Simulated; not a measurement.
# Ru3B2Ce, a composed functional: a self-consistent calculation at fixed positions

Program: an electronic-structure code (development build), plane waves with its own PAW datasets. The cell is strained, with displaced atoms. It was generated, and needn't be a real material.

## Input

Lengths are in Å, energies in eV and positions fractional. Keys for the starting density, mixing and convergence are left out.

```yaml
crystal:
  lattice:
    - [5.4956296, -0.07676465, -0.04301585]
    - [-2.8142949, 4.53826717, -0.1055372]
    - [-0.02327852, -0.07938794, 2.91705081]
  atoms:
    - { symbol: Ru, position: [0.49453705, 0.00914527, 0.5048947] }
    - { symbol: Ru, position: [0.50959758, 0.51446372, 0.50976999] }
    - { symbol: Ru, position: [0.01159927, 0.53359678, 0.48636886] }
    - { symbol: B, position: [0.33093849, 0.66848417, 0.99441858] }
    - { symbol: B, position: [0.65576213, 0.32356336, 0.94686769] }
    - { symbol: Ce, position: [0.01892084, 0.98573476, 0.00253891] }
kpoints:
  mp_grid: { grid: [2, 3, 4], shift: [0, 0, 0] }
magnetization:
  spin_polarized: false
scf:
  occupations: { method: fermi_dirac, width: 0.149 }
hamiltonian:
  pseudopotentials: { kind: paw }
  xc:
    exchange: pbe
    correlation: pbe
    exx: { coeff: 0.238, omega: 0.28 }
basis:
  ecutwfc: 420
```

## Result

The hybrid ran on the mesh above. Its free energy and density were then corrected to a 4×4×6 mesh, by adding the change that a PBE run showed between the two meshes.

- Free energy: -24533.6729 eV per cell, -4088.9455 eV per atom (its zero depends on the PAW datasets)
- Valence electrons: 66
- k-points at the start of the run: 14
- Spin: not polarised

Electrons near each atom are the smooth valence density's integral over a sphere (radii in Å: Ru 1.40, B 1.15, Ce 1.40). The spheres may overlap, only waves up to 11 Å⁻¹ are summed, and the values aren't ionic charges.

| Atom | Electrons |
|---|---|
| Ru 1 | 16.10 |
| Ru 2 | 15.82 |
| Ru 3 | 15.91 |
| B 4 | 3.48 |
| B 5 | 3.59 |
| Ce 6 | 9.61 |

Long-wave Fourier components of the smooth valence density, as its integral over the cell times exp(-iG·r), in electrons:

| h k l | d, Å | Re | Im |
|---|---|---|---|
| 1 -1 0 | 4.750 | -7.29 | -4.30 |
| 1 0 0 | 4.627 | -7.39 | -1.63 |
| 0 1 0 | 4.493 | -6.78 | 3.73 |
| 0 0 1 | 2.913 | -21.3 | 0.55 |
| 2 -1 0 | 2.747 | -3.17 | -0.28 |
| 1 -2 0 | 2.663 | -3.52 | -0.52 |
| 1 1 0 | 2.598 | -2.84 | 1.41 |
| 1 0 -1 | 2.515 | 10.4 | 1.64 |
| 0 1 -1 | 2.509 | 9.46 | -1.84 |
| 1 -1 1 | 2.500 | 9.98 | 1.68 |
| 1 -1 -1 | 2.467 | 9.42 | 0.35 |
| 1 0 1 | 2.419 | 9.11 | -1.68 |
| 0 1 1 | 2.385 | 9.45 | -1.37 |
| 2 -2 0 | 2.375 | 23.4 | 2.76 |

This state isn't known to be the ground state.
